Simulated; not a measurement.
# YMo6S8, a composed functional: a self-consistent calculation at fixed positions

Program: an electronic-structure code (development build), plane waves with its own PAW datasets. The cell is disordered. It was generated, and needn't be a real material.

## Input

Lengths are in Å, energies in eV and positions fractional. Keys for the starting density, mixing and convergence are left out.

```yaml
crystal:
  lattice:
    - [6.378725, 0.963627, 0.499125]
    - [0.980975, 5.928991, -1.231989]
    - [-0.323356, -0.39706, 7.765878]
  atoms:
    - { symbol: "Y", position: [0.46145, 0.833805, 0.764275] }
    - { symbol: Mo, position: [0.839278, 0.383594, 0.733073] }
    - { symbol: Mo, position: [0.97446, 0.173819, 0.321913] }
    - { symbol: Mo, position: [0.123575, 0.284963, 0.009202] }
    - { symbol: Mo, position: [0.61816, 0.087176, 0.503603] }
    - { symbol: Mo, position: [0.085471, 0.768782, 0.997235] }
    - { symbol: Mo, position: [0.972336, 0.658826, 0.340474] }
    - { symbol: S, position: [0.110281, 0.966598, 0.568417] }
    - { symbol: S, position: [0.689056, 0.978001, 0.157735] }
    - { symbol: S, position: [0.465294, 0.407632, 0.909318] }
    - { symbol: S, position: [0.780034, 0.11572, 0.928151] }
    - { symbol: S, position: [0.457942, 0.749254, 0.129219] }
    - { symbol: S, position: [0.56184, 0.384998, 0.193144] }
    - { symbol: S, position: [0.914732, 0.770358, 0.69343] }
    - { symbol: S, position: [0.251767, 0.293484, 0.6898] }
kpoints:
  mp_grid: { grid: [3, 3, 3], shift: [0.0, 0.5, 0.0] }
magnetization:
  spin_polarized: false
scf:
  occupations: { method: fermi_dirac }
  lower_state_search: "off"
hamiltonian:
  pseudopotentials: { kind: paw }
  xc: { exchange: { b88: 0.31, pbe: 0.69 }, correlation: pbesol }
basis:
  ecutwfc: 420
```

## Result

- Free energy: -40907.0524 eV per cell, -2727.1368 eV per atom (its zero depends on the PAW datasets)
- Energy extrapolated to zero smearing: -40906.7924 eV per cell
- Valence electrons: 143
- k-points at the start of the run: 14
- Spin: not polarised

Electrons near each atom are the smooth valence density's integral over a sphere (radii in Å: Y 1.40, Mo 1.40, S 1.32). The spheres may overlap, only waves up to 11 Å⁻¹ are summed, and the values aren't ionic charges.

| Atom | Electrons |
|---|---|
| Y 1 | 8.92 |
| Mo 2 | 12.54 |
| Mo 3 | 12.39 |
| Mo 4 | 12.47 |
| Mo 5 | 12.43 |
| Mo 6 | 12.51 |
| Mo 7 | 12.35 |
| S 8 | 5.49 |
| S 9 | 5.56 |
| S 10 | 5.61 |
| S 11 | 5.64 |
| S 12 | 5.40 |
| S 13 | 5.36 |
| S 14 | 5.50 |
| S 15 | 5.50 |

Long-wave Fourier components of the smooth valence density, as its integral over the cell times exp(-iG·r), in electrons:

| h k l | d, Å | Re | Im |
|---|---|---|---|
| 0 0 1 | 7.477 | 8.66 | 3.71 |
| 1 0 0 | 6.162 | 24.4 | 8.89 |
| 0 1 0 | 5.650 | 8.03 | -9.12 |
| 0 1 -1 | 5.260 | -13.0 | 6.86 |
| 1 0 1 | 5.035 | 2.34 | -25.6 |
| 1 1 0 | 4.986 | 0.69 | 3.97 |
| 1 0 -1 | 4.518 | 0.30 | -5.13 |
| 1 1 -1 | 4.481 | -4.37 | -0.32 |
| 0 1 1 | 4.007 | -7.85 | 0.45 |
| 1 1 1 | 3.880 | 15.2 | -5.52 |
| 0 0 2 | 3.739 | -0.82 | 3.45 |
| 1 -1 0 | 3.649 | -13.3 | 4.21 |
| 1 -1 1 | 3.648 | 11.7 | -0.02 |
| 0 1 -2 | 3.610 | 11.5 | 0.65 |

This state isn't known to be the ground state.
